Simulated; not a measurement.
# OS, a composed functional: a self-consistent calculation at fixed positions

Program: an electronic-structure code (development build), plane waves with its own PAW datasets. The system is an isolated atom, molecule or cluster in a periodic box.

## Input

Lengths are in Å, energies in eV and positions fractional. Keys for the starting density, mixing and convergence are left out.

```yaml
crystal:
  lattice:
    - [10.535491, 0.0, 0.0]
    - [0.0, 9.54416, 0.0]
    - [0.0, 0.0, 10.260144]
  atoms:
    - { symbol: O, position: [0.563283902, 0.509464398, 0.551747487], spin: 0.0 }
    - { symbol: S, position: [0.436716098, 0.490535602, 0.448252513], spin: -0.08 }
kpoints:
  mp_grid: { grid: [1, 1, 1], shift: [0.0, 0.0, 0.0] }
magnetization:
  spin_polarized: true
scf:
  occupations: { method: fermi_dirac, width: 0.0235 }
hamiltonian:
  pseudopotentials: { kind: paw }
  xc: { exchange: { slater: 0.27, rpbe: 0.73 }, correlation: pbe }
basis:
  ecutwfc: 420
```

## Result

- Free energy: -1451.2970 eV per cell, -725.6485 eV per atom (its zero depends on the PAW datasets)
- Valence electrons: 12
- Spin: collinear
- Total spin moment of the cell: about -2.0 μB

Electrons near each atom are the smooth valence density's integral over a sphere (radii in Å: O 0.95, S 1.32). The spheres may overlap, only waves up to 11 Å⁻¹ are summed, and the values aren't ionic charges. The spin moments are the program's own, from other spheres that don't overlap.

| Atom | Electrons | Spin moment, μB |
|---|---|---|
| O 1 | 5.40 | -0.66 |
| S 2 | 5.22 | -0.36 |

Long-wave Fourier components of the smooth valence density, as its integral over the cell times exp(-iG·r), in electrons:

| h k l | d, Å | Re | Im |
|---|---|---|---|
| 1 0 0 | 10.536 | -10.5 | 0.24 |
| 0 0 1 | 10.260 | -10.8 | 0.20 |
| 0 1 0 | 9.544 | -11.2 | 0.04 |
| 1 0 1 | 7.350 | 8.13 | -0.52 |
| 1 0 -1 | 7.350 | 10.8 | -0.06 |
| 1 1 0 | 7.073 | 9.62 | -0.37 |
| 1 -1 0 | 7.073 | 10.1 | -0.28 |
| 0 1 1 | 6.988 | 9.91 | -0.32 |
| 0 1 -1 | 6.988 | 10.3 | 0.23 |
| 1 1 1 | 5.824 | -7.24 | 0.69 |
| 1 1 -1 | 5.824 | -10.1 | 0.14 |
| 1 -1 1 | 5.824 | -8.04 | 0.61 |
| 1 -1 -1 | 5.824 | -10.1 | 0.01 |
| 2 0 0 | 5.268 | 6.90 | -0.78 |

This state isn't known to be the ground state.
